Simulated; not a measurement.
# As2NaCo2Ca2Cl2F2, a composed functional: a self-consistent calculation at fixed positions

Program: an electronic-structure code (development build), plane waves with its own PAW datasets. The cell is a stack of two films. It was generated, and needn't be a real material.

## Input

Lengths are in Å, energies in eV and positions fractional. Keys for the starting density, mixing and convergence are left out.

```yaml
crystal:
  lattice:
    - [3.842294, -0.167452, 0.007945]
    - [0.167452, -3.726399, -0.039774]
    - [0.027741, 0.138876, 13.159289]
  atoms:
    - { symbol: As, position: [0.1897, 0.432662, 0.065643] }
    - { symbol: As, position: [0.688044, 0.924762, 0.224834] }
    - { symbol: Na, position: [0.177729, 0.403558, 0.360672] }
    - { symbol: Co, position: [0.20741, 0.946904, 0.147442] }
    - { symbol: Co, position: [0.696232, 0.418481, 0.14318] }
    - { symbol: Ca, position: [0.060868, 0.089169, 0.608015] }
    - { symbol: Ca, position: [0.533984, 0.579294, 0.935517] }
    - { symbol: Cl, position: [0.040227, 0.133989, 0.840867] }
    - { symbol: Cl, position: [0.520687, 0.604362, 0.690829] }
    - { symbol: F, position: [0.023605, 0.580856, 0.492406] }
    - { symbol: F, position: [0.500648, 0.118227, 0.493069] }
kpoints:
  mp_grid: { grid: [5, 5, 2], shift: [0.0, 0.5, 0.0] }
magnetization:
  spin_polarized: false
scf:
  occupations: { method: fermi_dirac, width: 0.0541 }
  lower_state_search: "off"
hamiltonian:
  pseudopotentials: { kind: paw }
  xc: { exchange: b88, correlation: lyp }
basis:
  ecutwfc: 420
```

## Result

- Free energy: -28936.8471 eV per cell, -2630.6225 eV per atom (its zero depends on the PAW datasets)
- Energy extrapolated to zero smearing: -28936.8269 eV per cell
- Valence electrons: 121
- k-points at the start of the run: 26
- Spin: not polarised

Electrons near each atom are the smooth valence density's integral over a sphere (radii in Å: As 1.40, Na 1.40, Co 1.39, Ca 1.40, Cl 1.28, F 0.96). The spheres may overlap, only waves up to 11 Å⁻¹ are summed, and the values aren't ionic charges.

| Atom | Electrons |
|---|---|
| As 1 | 15.18 |
| As 2 | 14.87 |
| Na 3 | 8.57 |
| Co 4 | 17.72 |
| Co 5 | 17.75 |
| Ca 6 | 8.44 |
| Ca 7 | 8.73 |
| Cl 8 | 6.26 |
| Cl 9 | 6.29 |
| F 10 | 6.71 |
| F 11 | 6.66 |

Long-wave Fourier components of the smooth valence density, as its integral over the cell times exp(-iG·r), in electrons:

| h k l | d, Å | Re | Im |
|---|---|---|---|
| 0 0 1 | 13.157 | 19.0 | -32.3 |
| 0 0 2 | 6.579 | 1.11 | -36.4 |
| 0 0 3 | 4.386 | -29.4 | -6.11 |
| 1 0 0 | 3.831 | 1.53 | -9.45 |
| 0 1 0 | 3.715 | -6.96 | -7.93 |
| 1 0 1 | 3.684 | -3.89 | 0.91 |
| 1 0 -1 | 3.673 | -8.03 | -2.19 |
| 0 1 -1 | 3.595 | -9.04 | 3.36 |
| 0 1 1 | 3.555 | -9.97 | -0.31 |
| 1 0 2 | 3.318 | 4.39 | -16.0 |
| 1 0 -2 | 3.302 | 4.43 | -13.6 |
| 0 0 4 | 3.289 | -18.2 | 12.8 |
| 0 1 -2 | 3.265 | -16.9 | -0.40 |
| 0 1 2 | 3.205 | -18.3 | -13.4 |

This state isn't known to be the ground state.
